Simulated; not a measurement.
# Nb4Hf6Mg6, a composed functional: a self-consistent calculation at fixed positions

Program: an electronic-structure code (development build), plane waves with its own PAW datasets. The cell is a known structure type with other elements put in, at an estimated volume. It was generated, and needn't be a real material.

## Input

Lengths are in Å, energies in eV and positions fractional. Keys for the starting density, mixing and convergence are left out.

```yaml
crystal:
  lattice:
    - [3.947081, 6.836541, 0.0]
    - [-3.947081, 6.836541, 0.0]
    - [0.0, 0.0, 5.457483]
  atoms:
    - { symbol: Nb, position: [0.3333, 0.3334, 0.0] }
    - { symbol: Nb, position: [0.6666, 0.6667, 0.5] }
    - { symbol: Nb, position: [0.6667, 0.6666, 0.0] }
    - { symbol: Nb, position: [0.3334, 0.3333, 0.5] }
    - { symbol: Hf, position: [0.244, 0.756, 0.25] }
    - { symbol: Hf, position: [0.244, 0.0, 0.75] }
    - { symbol: Hf, position: [0.0, 0.244, 0.25] }
    - { symbol: Hf, position: [0.756, 0.244, 0.75] }
    - { symbol: Hf, position: [0.756, 0.0, 0.25] }
    - { symbol: Hf, position: [0.0, 0.756, 0.75] }
    - { symbol: Mg, position: [0.61, 0.39, 0.25] }
    - { symbol: Mg, position: [0.61, 0.0, 0.75] }
    - { symbol: Mg, position: [0.0, 0.61, 0.25] }
    - { symbol: Mg, position: [0.39, 0.61, 0.75] }
    - { symbol: Mg, position: [0.39, 0.0, 0.25] }
    - { symbol: Mg, position: [0.0, 0.39, 0.75] }
kpoints:
  mp_grid: { grid: [3, 3, 4], shift: [0.0, 0.0, 0.5] }
magnetization:
  spin_polarized: false
scf:
  occupations: { method: fermi_dirac, width: 0.0704 }
  lower_state_search: "off"
hamiltonian:
  pseudopotentials: { kind: paw }
  xc: { exchange: { pbe: 0.76, rpbe: 0.24 }, correlation: pbe }
basis:
  ecutwfc: 420
```

## Result

- Free energy: -124100.7979 eV per cell, -7756.2999 eV per atom (its zero depends on the PAW datasets)
- Energy extrapolated to zero smearing: -124100.6474 eV per cell
- Valence electrons: 268
- k-points at the start of the run: 12
- Spin: not polarised

Electrons near each atom are the smooth valence density's integral over a sphere (radii in Å: Nb 1.40, Hf 1.40, Mg 1.40). The spheres may overlap, only waves up to 11 Å⁻¹ are summed, and the values aren't ionic charges.

| Atom | Electrons |
|---|---|
| Nb 1 | 11.48 |
| Nb 2 | 11.48 |
| Nb 3 | 11.48 |
| Nb 4 | 11.48 |
| Hf 5 | 23.98 |
| Hf 6 | 23.98 |
| Hf 7 | 23.98 |
| Hf 8 | 23.98 |
| Hf 9 | 23.98 |
| Hf 10 | 23.98 |
| Mg 11 | 9.57 |
| Mg 12 | 9.57 |
| Mg 13 | 9.57 |
| Mg 14 | 9.57 |
| Mg 15 | 9.57 |
| Mg 16 | 9.57 |

Long-wave Fourier components of the smooth valence density, as its integral over the cell times exp(-iG·r), in electrons:

| h k l | d, Å | Re | Im |
|---|---|---|---|
| 0 1 0 | 6.837 | 18.5 | 0.00 |
| 1 0 0 | 6.837 | 18.5 | 0.00 |
| 1 1 0 | 6.837 | 18.5 | 0.00 |
| 1 -1 0 | 3.947 | -23.9 | 0.00 |
| 1 2 0 | 3.947 | -23.9 | 0.00 |
| 2 1 0 | 3.947 | -23.9 | 0.00 |
| 0 2 0 | 3.418 | -32.4 | 0.00 |
| 2 0 0 | 3.418 | -32.4 | 0.00 |
| 2 2 0 | 3.418 | -32.4 | 0.00 |
| 1 -1 1 | 3.198 | 36.3 | 0.00 |
| 1 -1 -1 | 3.198 | -36.3 | 0.00 |
| 1 2 1 | 3.198 | 36.3 | 0.00 |
| 1 2 -1 | 3.198 | -36.3 | 0.00 |
| 2 1 1 | 3.198 | -36.3 | 0.00 |

This state isn't known to be the ground state.
